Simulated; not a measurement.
# Pd3NiSb4Mn4, r2SCAN: a self-consistent calculation at fixed positions

Program: an electronic-structure code (development build), plane waves with its own PAW datasets. The cell is a crystal's, with a point defect. It was generated, and needn't be a real material.

## Input

Lengths are in Å, energies in eV and positions fractional. Keys for the starting density, mixing and convergence are left out.

```yaml
crystal:
  lattice:
    - [-2.973347, 6.166531, 2.99732]
    - [3.18545, -3.127657, 6.295525]
    - [3.185815, 3.177204, 0.024591]
  atoms:
    - { symbol: Pd, position: [0.325527, 0.362047, 0.866805], spin: 1.0 }
    - { symbol: Ni, position: [0.303343, 0.873211, 0.338275], spin: 2.0 }
    - { symbol: Pd, position: [0.773469, 0.149292, 0.700621], spin: 1.0 }
    - { symbol: Pd, position: [0.707779, 0.594622, 0.175271], spin: 1.0 }
    - { symbol: Sb, position: [0.005129, 0.003186, 0.99572] }
    - { symbol: Sb, position: [0.963691, 0.495168, 0.546664] }
    - { symbol: Sb, position: [0.509947, 0.715009, 0.743427] }
    - { symbol: Sb, position: [0.467492, 0.248296, 0.322341] }
    - { symbol: Mn, position: [0.143748, 0.201674, 0.474848], spin: -4.5 }
    - { symbol: Mn, position: [0.142525, 0.69144, 0.91211], spin: -4.5 }
    - { symbol: Mn, position: [0.621857, 0.947529, 0.271336], spin: -4.5 }
    - { symbol: Mn, position: [0.666474, 0.452769, 0.624218], spin: -4.5 }
kpoints:
  mp_grid: { grid: [3, 3, 4], shift: [0.5, 0.5, 0.0] }
magnetization:
  spin_polarized: true
scf:
  occupations: { method: fermi_dirac }
hamiltonian:
  pseudopotentials: { kind: paw }
  xc: r2scan
basis:
  ecutwfc: 500
```

## Result

- Free energy: -68411.8808 eV per cell, -5700.9901 eV per atom (its zero depends on the PAW datasets)
- Energy extrapolated to zero smearing: -68411.7720 eV per cell
- Valence electrons: 192
- k-points at the start of the run: 19
- Spin: collinear
- Total spin moment of the cell: about -15.7 μB

Electrons near each atom are the smooth valence density's integral over a sphere (radii in Å: Pd 1.40, Ni 1.38, Sb 1.40, Mn 1.40). The spheres may overlap, only waves up to 11 Å⁻¹ are summed, and the values aren't ionic charges. The spin moments are the program's own, from other spheres that don't overlap.

| Atom | Electrons | Spin moment, μB |
|---|---|---|
| Pd 1 | 17.43 | -0.08 |
| Ni 2 | 17.36 | -0.69 |
| Pd 3 | 17.28 | -0.09 |
| Pd 4 | 17.44 | -0.17 |
| Sb 5 | 13.14 | 0.12 |
| Sb 6 | 13.48 | 0.06 |
| Sb 7 | 13.29 | 0.07 |
| Sb 8 | 13.41 | 0.06 |
| Mn 9 | 14.52 | -3.44 |
| Mn 10 | 14.07 | -3.96 |
| Mn 11 | 14.29 | -3.64 |
| Mn 12 | 15.37 | -2.96 |

Long-wave Fourier components of the smooth valence density, as its integral over the cell times exp(-iG·r), in electrons:

| h k l | d, Å | Re | Im |
|---|---|---|---|
| 0 1 0 | 7.587 | -6.63 | -5.53 |
| 1 0 0 | 7.001 | -14.8 | 2.19 |
| 1 -1 0 | 5.691 | 4.09 | -5.96 |
| 1 1 0 | 4.731 | 6.54 | -14.3 |
| 1 0 1 | 4.289 | 3.37 | 6.16 |
| 0 0 1 | 4.278 | -13.5 | 4.07 |
| 0 1 1 | 3.837 | 14.4 | -3.77 |
| 1 -1 1 | 3.808 | -1.09 | 5.08 |
| 0 2 0 | 3.793 | 0.17 | -2.45 |
| 1 1 1 | 3.663 | 0.97 | 55.4 |
| 1 -2 0 | 3.625 | -12.3 | 56.9 |
| 0 1 -1 | 3.625 | -12.0 | 44.2 |
| 2 0 0 | 3.501 | -15.0 | -19.4 |
| 2 -1 0 | 3.426 | -10.2 | -1.50 |

This state isn't known to be the ground state.
